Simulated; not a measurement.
# SmPd2, r2SCAN: a self-consistent calculation at fixed positions

Program: an electronic-structure code (development build), plane waves with its own PAW datasets. The cell matches entry 1542016 of the Crystallography Open Database, at 1.049 times its volume per atom.

## Input

Lengths are in Å, energies in eV and positions fractional. Keys for the starting density, mixing and convergence are left out.

```yaml
crystal:
  lattice:
    - [-2.08277457, 2.08277457, 5.01186681]
    - [2.08277457, -2.08277457, 5.01186681]
    - [2.08277457, 2.08277457, -5.01186681]
  atoms:
    - { symbol: Sm, position: [0.0, 0.0, 0.0], spin: 5.0 }
    - { symbol: Pd, position: [0.75, 0.25, 0.5], spin: -1.0 }
    - { symbol: Pd, position: [0.25, 0.75, 0.5], spin: 1.0 }
kpoints:
  mp_grid: { grid: [5, 5, 6], shift: [0.0, 0.0, 0.5] }
magnetization:
  spin_polarized: true
scf:
  occupations: { method: fermi_dirac, width: 0.0636 }
hamiltonian:
  pseudopotentials: { kind: paw }
  xc: r2scan
basis:
  ecutwfc: 500
```

## Result

- Free energy: -22230.3211 eV per cell, -7410.1070 eV per atom (its zero depends on the PAW datasets)
- Energy extrapolated to zero smearing: -22230.2939 eV per cell
- Valence electrons: 52
- k-points at the start of the run: 45
- Spin: collinear
- Total spin moment of the cell: about 5.8 μB

Electrons near each atom are the smooth valence density's integral over a sphere (radii in Å: Sm 1.40, Pd 1.40). The spheres may overlap, only waves up to 11 Å⁻¹ are summed, and the values aren't ionic charges. The spin moments are the program's own, from other spheres that don't overlap.

| Atom | Electrons | Spin moment, μB |
|---|---|---|
| Sm 1 | 13.61 | 5.69 |
| Pd 2 | 17.12 | -0.06 |
| Pd 3 | 17.12 | -0.06 |

Long-wave Fourier components of the smooth valence density, as its integral over the cell times exp(-iG·r), in electrons:

| h k l | d, Å | Re | Im |
|---|---|---|---|
| 1 1 -1 | 5.012 | -18.5 | 0.00 |
| 0 1 0 | 3.847 | 10.6 | 0.00 |
| 0 1 -1 | 3.847 | 10.6 | 0.00 |
| 1 0 0 | 3.847 | 10.6 | 0.00 |
| 1 0 -1 | 3.847 | 10.6 | 0.00 |
| 0 0 1 | 2.946 | -14.3 | 0.00 |
| 1 -1 0 | 2.946 | -14.3 | 0.00 |
| 1 2 -2 | 2.606 | 7.59 | 0.00 |
| 1 2 -1 | 2.606 | 7.58 | 0.00 |
| 2 1 -2 | 2.606 | 7.59 | 0.00 |
| 2 1 -1 | 2.606 | 7.58 | 0.00 |
| 0 2 -1 | 2.539 | 27.4 | 0.00 |
| 1 1 0 | 2.539 | 27.4 | 0.00 |
| 1 1 -2 | 2.539 | 27.4 | 0.00 |

This state isn't known to be the ground state. An open f shell has many self-consistent states, and a run often ends in a higher one.
